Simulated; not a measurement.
# Zn2Te2N4H8, PBE: a self-consistent calculation at fixed positions

Program: an electronic-structure code (development build), plane waves with its own PAW datasets. The cell is disordered. It was generated, and needn't be a real material.

## Input

Lengths are in Å, energies in eV and positions fractional. Keys for the starting density, mixing and convergence are left out.

```yaml
crystal:
  lattice:
    - [6.4448, 0.492215, 0.952628]
    - [-0.092201, 6.489765, -1.518945]
    - [-0.143801, -0.054448, 5.168187]
  atoms:
    - { symbol: Zn, position: [0.365293, 0.492574, 0.067833] }
    - { symbol: Zn, position: [0.436482, 0.90473, 0.864563] }
    - { symbol: Te, position: [0.10497, 0.89019, 0.434704] }
    - { symbol: Te, position: [0.832228, 0.614347, 0.9105] }
    - { symbol: "N", position: [0.014723, 0.313171, 0.453663] }
    - { symbol: "N", position: [0.69384, 0.328936, 0.322088] }
    - { symbol: H, position: [0.761065, 0.173557, 0.596296] }
    - { symbol: H, position: [0.955502, 0.299485, 0.007267] }
    - { symbol: H, position: [0.175375, 0.176938, 0.005555] }
    - { symbol: H, position: [0.726121, 0.903869, 0.539287] }
    - { symbol: "N", position: [0.355328, 0.206575, 0.34121] }
    - { symbol: "N", position: [0.924109, 0.017762, 0.977767] }
    - { symbol: H, position: [0.309541, 0.504142, 0.553166] }
    - { symbol: H, position: [0.540326, 0.493359, 0.64906] }
    - { symbol: H, position: [0.56657, 0.054778, 0.452573] }
    - { symbol: H, position: [0.669315, 0.178368, 0.954362] }
kpoints:
  mp_grid: { grid: [3, 3, 4], shift: [0.0, 0.0, 0.0] }
magnetization:
  spin_polarized: false
scf:
  occupations: { method: fermi_dirac, width: 0.0427 }
  lower_state_search: "off"
hamiltonian:
  pseudopotentials: { kind: paw }
  xc: pbe
basis:
  ecutwfc: 420
```

## Result

- Free energy: -22232.2525 eV per cell, -1389.5158 eV per atom (its zero depends on the PAW datasets)
- Energy extrapolated to zero smearing: -22232.2287 eV per cell
- Valence electrons: 84
- k-points at the start of the run: 19
- Spin: not polarised

Electrons near each atom are the smooth valence density's integral over a sphere (radii in Å: Zn 1.40, Te 1.40, N 1.02, H 0.66). The spheres may overlap, only waves up to 11 Å⁻¹ are summed, and the values aren't ionic charges.

| Atom | Electrons |
|---|---|
| Zn 1 | 10.74 |
| Zn 2 | 10.75 |
| Te 3 | 13.72 |
| Te 4 | 13.77 |
| N 5 | 4.16 |
| N 6 | 4.16 |
| H 7 | 0.42 |
| H 8 | 0.43 |
| H 9 | 0.44 |
| H 10 | 0.49 |
| N 11 | 4.21 |
| N 12 | 4.22 |
| H 13 | 0.44 |
| H 14 | 0.46 |
| H 15 | 0.43 |
| H 16 | 0.44 |

Long-wave Fourier components of the smooth valence density, as its integral over the cell times exp(-iG·r), in electrons:

| h k l | d, Å | Re | Im |
|---|---|---|---|
| 1 0 0 | 6.478 | 3.65 | -4.64 |
| 0 1 0 | 6.465 | 0.90 | 7.42 |
| 0 0 1 | 4.981 | 9.95 | -1.44 |
| 1 1 0 | 4.711 | 4.39 | -4.31 |
| 0 1 -1 | 4.510 | -1.14 | 5.32 |
| 1 -1 0 | 4.452 | 3.74 | -12.5 |
| 1 0 1 | 4.217 | -20.3 | 4.88 |
| 1 -1 1 | 3.841 | 1.53 | 0.82 |
| 1 0 -1 | 3.726 | -2.87 | 9.25 |
| 1 1 -1 | 3.576 | -21.0 | 13.6 |
| 0 1 1 | 3.551 | -23.8 | 10.4 |
| 1 1 1 | 3.288 | -0.95 | -13.5 |
| 2 0 0 | 3.239 | 3.45 | 16.0 |
| 0 2 0 | 3.232 | 11.6 | 10.6 |

This state isn't known to be the ground state.
